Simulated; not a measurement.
# Lu4Zn4Sb6, r2SCAN: a self-consistent calculation at fixed positions

Program: an electronic-structure code (development build), plane waves with its own PAW datasets. The cell is a known structure type with other elements put in, at an estimated volume. It was generated, and needn't be a real material.

## Input

Lengths are in Å, energies in eV and positions fractional. Keys for the starting density, mixing and convergence are left out.

```yaml
crystal:
  lattice:
    - [0.0, 4.33067, 0.0]
    - [8.158555, -2.165335, 0.0]
    - [-0.967607, 2.165335, -9.709148]
  atoms:
    - { symbol: Lu, position: [0.26674, 0.86919, 0.33571] }
    - { symbol: Lu, position: [0.73326, 0.13081, 0.66429] }
    - { symbol: Lu, position: [0.39395, 0.73768, 0.94978] }
    - { symbol: Lu, position: [0.60605, 0.26232, 0.05022] }
    - { symbol: Zn, position: [0.04012, 0.76594, 0.6857] }
    - { symbol: Zn, position: [0.95988, 0.23406, 0.3143] }
    - { symbol: Zn, position: [0.41019, 0.47324, 0.65286] }
    - { symbol: Zn, position: [0.58981, 0.52676, 0.34714] }
    - { symbol: Sb, position: [0.07743, 0.02999, 0.87513] }
    - { symbol: Sb, position: [0.92257, 0.97001, 0.12487] }
    - { symbol: Sb, position: [0.15341, 0.50649, 0.19967] }
    - { symbol: Sb, position: [0.84659, 0.49351, 0.80033] }
    - { symbol: Sb, position: [0.38709, 0.2341, 0.45992] }
    - { symbol: Sb, position: [0.61291, 0.7659, 0.54008] }
kpoints:
  mp_grid: { grid: [5, 3, 2], shift: [0.5, 0.0, 0.0] }
magnetization:
  spin_polarized: false
scf:
  occupations: { method: cold, width: 0.2123 }
  lower_state_search: "off"
hamiltonian:
  pseudopotentials: { kind: paw }
  xc: r2scan
basis:
  ecutwfc: 500
```

## Result

- Free energy: -111277.2056 eV per cell, -7948.3718 eV per atom (its zero depends on the PAW datasets)
- Energy extrapolated to zero smearing: -111277.2088 eV per cell
- Valence electrons: 238
- k-points at the start of the run: 16
- Spin: not polarised

Electrons near each atom are the smooth valence density's integral over a sphere (radii in Å: Lu 1.40, Zn 1.40, Sb 1.40). The spheres may overlap, only waves up to 11 Å⁻¹ are summed, and the values aren't ionic charges.

| Atom | Electrons |
|---|---|
| Lu 1 | 22.77 |
| Lu 2 | 22.77 |
| Lu 3 | 22.73 |
| Lu 4 | 22.73 |
| Zn 5 | 11.42 |
| Zn 6 | 11.42 |
| Zn 7 | 11.40 |
| Zn 8 | 11.40 |
| Sb 9 | 13.35 |
| Sb 10 | 13.35 |
| Sb 11 | 13.37 |
| Sb 12 | 13.37 |
| Sb 13 | 13.40 |
| Sb 14 | 13.40 |

Long-wave Fourier components of the smooth valence density, as its integral over the cell times exp(-iG·r), in electrons:

| h k l | d, Å | Re | Im |
|---|---|---|---|
| 0 0 1 | 9.709 | 0.07 | 0.00 |
| 0 1 0 | 8.118 | 10.5 | 0.00 |
| 0 1 -1 | 6.556 | 4.50 | 0.00 |
| 0 1 1 | 5.945 | -4.53 | 0.00 |
| 0 0 2 | 4.855 | -5.59 | 0.00 |
| 0 1 -2 | 4.361 | 33.1 | 0.00 |
| 1 0 0 | 4.112 | -17.6 | 0.00 |
| 1 -1 1 | 4.112 | -17.6 | 0.00 |
| 1 0 1 | 4.069 | -18.5 | 0.00 |
| 1 -1 0 | 4.069 | -18.5 | 0.00 |
| 0 2 0 | 4.059 | -21.9 | 0.00 |
| 0 1 2 | 3.996 | -13.0 | 0.00 |
| 0 2 -1 | 3.885 | -26.4 | 0.00 |
| 0 2 1 | 3.619 | 30.8 | 0.00 |

This state isn't known to be the ground state.
